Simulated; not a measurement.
# La2, r2SCAN: a self-consistent calculation at fixed positions

Program: an electronic-structure code (development build), plane waves with its own PAW datasets. The system is an isolated atom, molecule or cluster in a periodic box.

## Input

Lengths are in Å, energies in eV and positions fractional. Keys for the starting density, mixing and convergence are left out.

```yaml
crystal:
  lattice:
    - [10.872394, 0.0, 0.0]
    - [0.0, 14.057654, 0.0]
    - [0.0, 0.0, 11.833269]
  atoms:
    - { symbol: La, position: [0.302633, 0.002322, 0.826169] }
    - { symbol: La, position: [0.241486, 0.28562, 0.711252] }
kpoints:
  mp_grid: { grid: [1, 1, 1], shift: [0.0, 0.0, 0.0] }
magnetization:
  spin_polarized: false
scf:
  occupations: { method: fermi_dirac }
  lower_state_search: "off"
hamiltonian:
  pseudopotentials: { kind: paw }
  xc: r2scan
basis:
  ecutwfc: 500
```

## Result

- Free energy: -12521.1775 eV per cell, -6260.5887 eV per atom (its zero depends on the PAW datasets)
- Energy extrapolated to zero smearing: -12520.8568 eV per cell
- Valence electrons: 22
- k-points at the start of the run: 1
- Spin: not polarised

Electrons near each atom are the smooth valence density's integral over a sphere (radii in Å: La 1.40). The spheres may overlap, only waves up to 11 Å⁻¹ are summed, and the values aren't ionic charges.

| Atom | Electrons |
|---|---|
| La 1 | 8.08 |
| La 2 | 8.08 |

Long-wave Fourier components of the smooth valence density, as its integral over the cell times exp(-iG·r), in electrons:

| h k l | d, Å | Re | Im |
|---|---|---|---|
| 0 1 0 | 14.058 | 8.07 | -10.3 |
| 0 0 1 | 11.833 | 2.21 | 18.7 |
| 1 0 0 | 10.872 | -2.68 | -19.3 |
| 0 1 1 | 9.053 | 14.0 | 8.56 |
| 0 1 -1 | 9.053 | -4.34 | -4.33 |
| 1 1 0 | 8.600 | -12.4 | -7.23 |
| 1 -1 0 | 8.600 | 6.16 | -6.40 |
| 1 0 1 | 8.006 | 15.0 | -3.94 |
| 1 0 -1 | 8.006 | -18.0 | 0.38 |
| 0 2 0 | 7.029 | 0.75 | 3.08 |
| 1 1 1 | 6.957 | 6.52 | -15.0 |
| 1 1 -1 | 6.957 | -5.15 | 6.84 |
| 1 -1 1 | 6.957 | 1.94 | 1.47 |
| 1 -1 -1 | 6.957 | -8.27 | -10.1 |

This state isn't known to be the ground state.
